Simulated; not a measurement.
# Ca2PdO3, PBE0: a self-consistent calculation at fixed positions

Program: an electronic-structure code (development build), plane waves with its own PAW datasets. The cell is a known structure type with other elements put in, then strained and with its atoms displaced. It was generated, and needn't be a real material.

## Input

Lengths are in Å, energies in eV and positions fractional. Keys for the starting density, mixing and convergence are left out.

```yaml
crystal:
  lattice:
    - [-0.01333, -0.019565, 3.42903]
    - [0.030538, -3.741189, 0.020809]
    - [6.212066, 1.830472, -1.748087]
  atoms:
    - { symbol: Ca, position: [0.333531, 0.35115, 0.707367] }
    - { symbol: Ca, position: [0.667491, 0.603845, 0.290304] }
    - { symbol: Pd, position: [0.011232, 0.971076, 0.012258], spin: 1.0 }
    - { symbol: O, position: [0.917698, 0.481, 0.007491] }
    - { symbol: O, position: [0.207684, 0.176799, 0.306807] }
    - { symbol: O, position: [0.850688, 0.804823, 0.723592] }
kpoints:
  mp_grid: { grid: [3, 3, 2], shift: [0, 0, 0] }
magnetization:
  spin_polarized: true
scf:
  occupations: { method: fermi_dirac }
hamiltonian:
  pseudopotentials: { kind: paw }
  xc: pbe0
basis:
  ecutwfc: 420
```

## Result

The hybrid ran on the mesh above. Its free energy and density were then corrected to a 6×5×3 mesh, by adding the change that a PBE run showed between the two meshes.

- Free energy: -12316.2290 eV per cell, -2052.7048 eV per atom (its zero depends on the PAW datasets)
- Valence electrons: 56
- k-points at the start of the run: 10
- Spin: collinear, with every site's spin moment under 0.01 μB

Electrons near each atom are the smooth valence density's integral over a sphere (radii in Å: Ca 1.40, Pd 1.40, O 0.95). The spheres may overlap, only waves up to 11 Å⁻¹ are summed, and the values aren't ionic charges.

| Atom | Electrons |
|---|---|
| Ca 1 | 8.50 |
| Ca 2 | 8.59 |
| Pd 3 | 18.68 |
| O 4 | 5.88 |
| O 5 | 5.78 |
| O 6 | 5.81 |

Long-wave Fourier components of the smooth valence density, as its integral over the cell times exp(-iG·r), in electrons:

| h k l | d, Å | Re | Im |
|---|---|---|---|
| 0 0 1 | 6.220 | 14.5 | -1.26 |
| 0 1 0 | 3.598 | 2.88 | 0.72 |
| 0 1 -1 | 3.566 | 9.07 | 2.86 |
| 1 0 -1 | 3.312 | 15.0 | 2.09 |
| 1 0 0 | 3.299 | 14.4 | 0.76 |
| 0 0 2 | 3.110 | -1.68 | -0.89 |
| 0 1 1 | 2.800 | 7.10 | 2.55 |
| 0 1 -2 | 2.755 | 9.33 | 2.24 |
| 1 0 -2 | 2.652 | 15.4 | 3.03 |
| 1 0 1 | 2.632 | 15.6 | 2.65 |
| 1 1 -1 | 2.542 | 23.4 | 0.31 |
| 1 -1 0 | 2.513 | 22.7 | -7.26 |
| 1 1 0 | 2.357 | -1.19 | -0.97 |
| 1 1 -2 | 2.349 | 5.25 | -0.33 |

This state isn't known to be the ground state.
